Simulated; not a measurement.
# As8Lu4Ag4, PBE: a self-consistent calculation at fixed positions

Program: an electronic-structure code (development build), plane waves with its own PAW datasets. The cell is a known structure type with other elements put in, at an estimated volume. It was generated, and needn't be a real material.

## Input

Lengths are in Å, energies in eV and positions fractional. Keys for the starting density, mixing and convergence are left out.

```yaml
crystal:
  lattice:
    - [20.446883, 0.0, 0.0]
    - [0.0, 3.89726, 0.0]
    - [0.0, 0.0, 3.956932]
  atoms:
    - { symbol: As, position: [0.00161, 0.25, 0.2016] }
    - { symbol: As, position: [0.49839, 0.75, 0.7016] }
    - { symbol: As, position: [0.50161, 0.25, 0.2984] }
    - { symbol: As, position: [0.99839, 0.75, 0.7984] }
    - { symbol: Lu, position: [0.11571, 0.25, 0.7253] }
    - { symbol: Lu, position: [0.38429, 0.75, 0.2253] }
    - { symbol: Lu, position: [0.61571, 0.25, 0.7747] }
    - { symbol: Lu, position: [0.88429, 0.75, 0.2747] }
    - { symbol: Ag, position: [0.25021, 0.25, 0.2244] }
    - { symbol: Ag, position: [0.24979, 0.75, 0.7244] }
    - { symbol: Ag, position: [0.75021, 0.25, 0.2756] }
    - { symbol: Ag, position: [0.74979, 0.75, 0.7756] }
    - { symbol: As, position: [0.33884, 0.25, 0.7247] }
    - { symbol: As, position: [0.16116, 0.75, 0.2247] }
    - { symbol: As, position: [0.83884, 0.25, 0.7753] }
    - { symbol: As, position: [0.66116, 0.75, 0.2753] }
kpoints:
  mp_grid: { grid: [1, 5, 5], shift: [0.5, 0.0, 0.0] }
magnetization:
  spin_polarized: false
scf:
  occupations: { method: fermi_dirac }
  lower_state_search: "off"
hamiltonian:
  pseudopotentials: { kind: paw }
  xc: pbe
basis:
  ecutwfc: 420
```

## Result

- Free energy: -128150.9878 eV per cell, -8009.4367 eV per atom (its zero depends on the PAW datasets)
- Energy extrapolated to zero smearing: -128150.9413 eV per cell
- Valence electrons: 296
- k-points at the start of the run: 9
- Spin: not polarised

Electrons near each atom are the smooth valence density's integral over a sphere (radii in Å: As 1.40, Lu 1.40, Ag 1.40). The spheres may overlap, only waves up to 11 Å⁻¹ are summed, and the values aren't ionic charges.

| Atom | Electrons |
|---|---|
| As 1 | 14.10 |
| As 2 | 14.10 |
| As 3 | 14.10 |
| As 4 | 14.10 |
| Lu 5 | 22.83 |
| Lu 6 | 22.83 |
| Lu 7 | 22.83 |
| Lu 8 | 22.83 |
| Ag 9 | 18.28 |
| Ag 10 | 18.28 |
| Ag 11 | 18.28 |
| Ag 12 | 18.28 |
| As 13 | 14.25 |
| As 14 | 14.25 |
| As 15 | 14.25 |
| As 16 | 14.25 |

Long-wave Fourier components of the smooth valence density, as its integral over the cell times exp(-iG·r), in electrons:

| h k l | d, Å | Re | Im |
|---|---|---|---|
| 2 0 0 | 10.223 | -29.6 | 0.00 |
| 4 0 0 | 5.112 | 1.24 | 0.00 |
| 1 0 1 | 3.885 | 8.78 | 0.00 |
| 1 0 -1 | 3.885 | 8.78 | 0.00 |
| 2 0 1 | 3.690 | 33.6 | 0.00 |
| 2 0 -1 | 3.690 | -33.6 | 0.00 |
| 2 1 0 | 3.642 | -35.3 | 0.00 |
| 2 -1 0 | 3.642 | 35.3 | 0.00 |
| 3 0 1 | 3.422 | 12.6 | 0.00 |
| 3 0 -1 | 3.422 | 12.6 | 0.00 |
| 6 0 0 | 3.408 | 5.60 | 0.00 |
| 4 0 1 | 3.129 | 46.4 | 0.00 |
| 4 0 -1 | 3.129 | -46.4 | 0.00 |
| 4 1 0 | 3.099 | -50.5 | 0.00 |

This state isn't known to be the ground state.
